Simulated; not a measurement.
# RhCe2In8, PBE +U: a self-consistent calculation at fixed positions

Program: an electronic-structure code (development build), plane waves with its own PAW datasets. The cell is strained, with displaced atoms. It was generated, and needn't be a real material.

## Input

Lengths are in Å, energies in eV and positions fractional. Keys for the starting density, mixing and convergence are left out.

```yaml
crystal:
  lattice:
    - [4.548131, 0.056903, 0.021222]
    - [0.056903, 4.674025, -0.00185]
    - [0.05569, -0.004855, 12.217094]
  atoms:
    - { symbol: Rh, position: [0.000929, 0.995313, 0.005015] }
    - { symbol: Ce, position: [0.995644, 0.012299, 0.309589] }
    - { symbol: Ce, position: [0.008706, 0.007819, 0.688973] }
    - { symbol: In, position: [0.501665, 0.989107, 0.497582] }
    - { symbol: In, position: [0.995717, 0.494972, 0.506013] }
    - { symbol: In, position: [0.499942, 0.988887, 0.113723] }
    - { symbol: In, position: [0.999548, 0.502032, 0.114766] }
    - { symbol: In, position: [0.487642, 0.999813, 0.880482] }
    - { symbol: In, position: [0.995198, 0.497466, 0.879919] }
    - { symbol: In, position: [0.507948, 0.495171, 0.300977] }
    - { symbol: In, position: [0.495433, 0.491506, 0.695142] }
kpoints:
  mp_grid: { grid: [4, 4, 2], shift: [0.0, 0.0, 0.0] }
magnetization:
  spin_polarized: false
scf:
  occupations: { method: fermi_dirac }
hamiltonian:
  pseudopotentials: { kind: paw }
  xc: pbe
  hubbard:
    projectors: all-electron-ortho-atomic
    sites: [{ species: In, l: d, u_eff: 9.66 }]
basis:
  ecutwfc: 420
```

## Result

- Free energy: -64340.5761 eV per cell, -5849.1433 eV per atom (its zero depends on the PAW datasets)
- Energy extrapolated to zero smearing: -64340.3421 eV per cell
- Valence electrons: 145
- k-points at the start of the run: 20
- Spin: not polarised

Electrons near each atom are the smooth valence density's integral over a sphere (radii in Å: Rh 1.40, Ce 1.40, In 1.40). The spheres may overlap, only waves up to 11 Å⁻¹ are summed, and the values aren't ionic charges.

| Atom | Electrons |
|---|---|
| Rh 1 | 16.42 |
| Ce 2 | 9.39 |
| Ce 3 | 9.41 |
| In 4 | 11.51 |
| In 5 | 11.50 |
| In 6 | 11.62 |
| In 7 | 11.58 |
| In 8 | 11.57 |
| In 9 | 11.54 |
| In 10 | 11.51 |
| In 11 | 11.52 |

Eigenvalues of the Hubbard occupation matrices (for one spin):

- In 4 4d: 1.00 1.00 1.00 1.00 1.00
- In 5 4d: 1.00 1.00 1.00 1.00 1.00
- In 6 4d: 1.00 1.00 1.00 1.00 1.00
- In 7 4d: 1.00 1.00 1.00 1.00 1.00
- In 8 4d: 1.00 1.00 1.00 1.00 1.00
- In 9 4d: 1.00 1.00 1.00 1.00 1.00
- In 10 4d: 1.00 1.00 1.00 1.00 1.00
- In 11 4d: 1.00 1.00 1.00 1.00 1.00

Long-wave Fourier components of the smooth valence density, as its integral over the cell times exp(-iG·r), in electrons:

| h k l | d, Å | Re | Im |
|---|---|---|---|
| 0 0 1 | 12.217 | 12.1 | 0.27 |
| 0 0 2 | 6.108 | 10.8 | -1.86 |
| 0 1 0 | 4.673 | 9.41 | -0.39 |
| 1 0 0 | 4.547 | 9.23 | -0.16 |
| 0 1 -1 | 4.366 | 14.0 | 2.00 |
| 0 1 1 | 4.363 | 15.3 | 0.34 |
| 1 0 1 | 4.274 | 16.0 | -0.62 |
| 1 0 -1 | 4.249 | 12.8 | -0.86 |
| 0 0 3 | 4.072 | 0.38 | -1.03 |
| 0 1 -2 | 3.713 | 17.0 | 1.54 |
| 0 1 2 | 3.710 | 18.6 | 2.38 |
| 1 0 2 | 3.664 | 17.0 | -1.27 |
| 1 0 -2 | 3.631 | 17.6 | 1.63 |
| 1 1 0 | 3.300 | -10.7 | -2.51 |

This state isn't known to be the ground state.
